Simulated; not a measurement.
# Al2C2Si6, r2SCAN: a self-consistent calculation at fixed positions

Program: an electronic-structure code (development build), plane waves with its own PAW datasets. The cell is a known structure type with other elements put in, at an estimated volume. It was generated, and needn't be a real material.

## Input

Lengths are in Å, energies in eV and positions fractional. Keys for the starting density, mixing and convergence are left out.

```yaml
crystal:
  lattice:
    - [2.127929, -4.847571, 0.0]
    - [2.127929, -1.956729, -4.435094]
    - [4.45757, 1.956729, 4.435094]
  atoms:
    - { symbol: Al, position: [0.0, 0.0, 0.0] }
    - { symbol: Al, position: [0.5, 0.0, 0.5] }
    - { symbol: C, position: [0.75, 0.5, 0.75] }
    - { symbol: C, position: [0.25, 0.5, 0.25] }
    - { symbol: Si, position: [0.25, 0.5, 0.75] }
    - { symbol: Si, position: [0.25, 0.0, 0.75] }
    - { symbol: Si, position: [0.75, 0.0, 0.75] }
    - { symbol: Si, position: [0.75, 0.5, 0.25] }
    - { symbol: Si, position: [0.75, 0.0, 0.25] }
    - { symbol: Si, position: [0.25, 0.0, 0.25] }
kpoints:
  mp_grid: { grid: [4, 5, 3], shift: [0.0, 0.5, 0.0] }
magnetization:
  spin_polarized: false
scf:
  occupations: { method: fermi_dirac }
  lower_state_search: "off"
hamiltonian:
  pseudopotentials: { kind: paw }
  xc: r2scan
basis:
  ecutwfc: 500
```

## Result

- Free energy: -5393.4084 eV per cell, -539.3408 eV per atom (its zero depends on the PAW datasets)
- Energy extrapolated to zero smearing: -5393.3325 eV per cell
- Valence electrons: 38
- k-points at the start of the run: 31
- Spin: not polarised

Electrons near each atom are the smooth valence density's integral over a sphere (radii in Å: Al 1.40, C 1.06, Si 1.40). The spheres may overlap, only waves up to 11 Å⁻¹ are summed, and the values aren't ionic charges.

| Atom | Electrons |
|---|---|
| Al 1 | 4.04 |
| Al 2 | 4.04 |
| C 3 | 3.14 |
| C 4 | 3.14 |
| Si 5 | 3.63 |
| Si 6 | 3.62 |
| Si 7 | 3.62 |
| Si 8 | 3.63 |
| Si 9 | 3.62 |
| Si 10 | 3.62 |

Long-wave Fourier components of the smooth valence density, as its integral over the cell times exp(-iG·r), in electrons:

| h k l | d, Å | Re | Im |
|---|---|---|---|
| 0 1 0 | 4.061 | 0.79 | 0.00 |
| 1 0 1 | 4.061 | 0.81 | 0.00 |
| 1 1 -1 | 4.061 | 0.81 | 0.00 |
| 0 1 -2 | 3.165 | 3.95 | 0.00 |
| 1 0 -1 | 3.165 | 3.96 | 0.00 |
| 1 1 1 | 3.165 | 3.96 | 0.00 |
| 0 0 2 | 2.917 | -8.84 | 0.00 |
| 1 -1 1 | 2.647 | 3.22 | 0.00 |
| 1 2 -1 | 2.647 | 3.24 | 0.00 |
| 2 1 0 | 2.647 | 3.24 | 0.00 |
| 0 2 -2 | 2.217 | -3.98 | 0.00 |
| 2 0 0 | 2.217 | -3.99 | 0.00 |
| 2 2 0 | 2.217 | -3.98 | 0.00 |
| 0 2 0 | 2.030 | 2.15 | 0.00 |

This state isn't known to be the ground state.
